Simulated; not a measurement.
# ReAg2Cl6, a composed functional: a self-consistent calculation at fixed positions

Program: an electronic-structure code (development build), plane waves with its own PAW datasets. The cell is strained, with displaced atoms. It was generated, and needn't be a real material.

## Input

Lengths are in Å, energies in eV and positions fractional. Keys for the starting density, mixing and convergence are left out.

```yaml
crystal:
  lattice:
    - [6.729095, -0.011434, -0.013989]
    - [-3.37445, 5.801942, -0.033367]
    - [-3.379717, 1.89825, 5.608852]
  atoms:
    - { symbol: Re, position: [0.478817, 0.492511, 0.484061] }
    - { symbol: Ag, position: [0.731471, 0.173989, 0.322625] }
    - { symbol: Ag, position: [0.286564, 0.766569, 0.724366] }
    - { symbol: Cl, position: [0.397078, 0.301256, 0.20585] }
    - { symbol: Cl, position: [0.76057, 0.866596, 0.262846] }
    - { symbol: Cl, position: [0.166001, 0.60511, 0.282728] }
    - { symbol: Cl, position: [0.633349, 0.749781, 0.70667] }
    - { symbol: Cl, position: [0.242475, 0.109666, 0.792924] }
    - { symbol: Cl, position: [0.867352, 0.382244, 0.717634] }
kpoints:
  mp_grid: { grid: [4, 3, 3], shift: [0.0, 0.5, 0.5] }
magnetization:
  spin_polarized: false
scf:
  occupations: { method: cold, width: 0.0254 }
  lower_state_search: "off"
hamiltonian:
  pseudopotentials: { kind: paw }
  xc:
    exchange: { pbe: { weight: 1.0, kappa: 0.698, mu: 0.1308 } }
    correlation: pbesol
total_charge: -1
basis:
  ecutwfc: 420
```

## Result

- Free energy: -32170.9912 eV per cell, -3574.5546 eV per atom (its zero depends on the PAW datasets)
- Energy extrapolated to zero smearing: -32170.9916 eV per cell
- Valence electrons: 96
- k-points at the start of the run: 19
- Spin: not polarised

Electrons near each atom are the smooth valence density's integral over a sphere (radii in Å: Re 1.40, Ag 1.40, Cl 1.28). The spheres may overlap, only waves up to 11 Å⁻¹ are summed, and the values aren't ionic charges.

| Atom | Electrons |
|---|---|
| Re 1 | 13.65 |
| Ag 2 | 18.01 |
| Ag 3 | 17.90 |
| Cl 4 | 6.25 |
| Cl 5 | 6.23 |
| Cl 6 | 6.39 |
| Cl 7 | 6.31 |
| Cl 8 | 6.13 |
| Cl 9 | 6.19 |

Long-wave Fourier components of the smooth valence density, as its integral over the cell times exp(-iG·r), in electrons:

| h k l | d, Å | Re | Im |
|---|---|---|---|
| 0 0 1 | 5.615 | -23.5 | 0.13 |
| 0 1 0 | 5.504 | -5.14 | 1.68 |
| 1 -1 -1 | 5.502 | -6.35 | -2.45 |
| 1 0 0 | 5.475 | -18.8 | -1.20 |
| 1 0 -1 | 4.807 | -13.3 | -7.33 |
| 1 -1 0 | 4.800 | -13.3 | 9.97 |
| 0 1 1 | 4.744 | -14.4 | -1.28 |
| 0 1 -1 | 3.430 | 29.2 | 2.11 |
| 1 -1 -2 | 3.408 | 28.8 | 0.26 |
| 1 0 1 | 3.393 | 30.6 | -4.96 |
| 2 -1 -1 | 3.365 | 21.7 | -1.82 |
| 1 -2 -1 | 3.356 | 24.0 | -6.84 |
| 1 1 0 | 3.346 | 24.1 | 5.43 |
| 1 0 -2 | 2.928 | 5.89 | 1.87 |

This state isn't known to be the ground state.
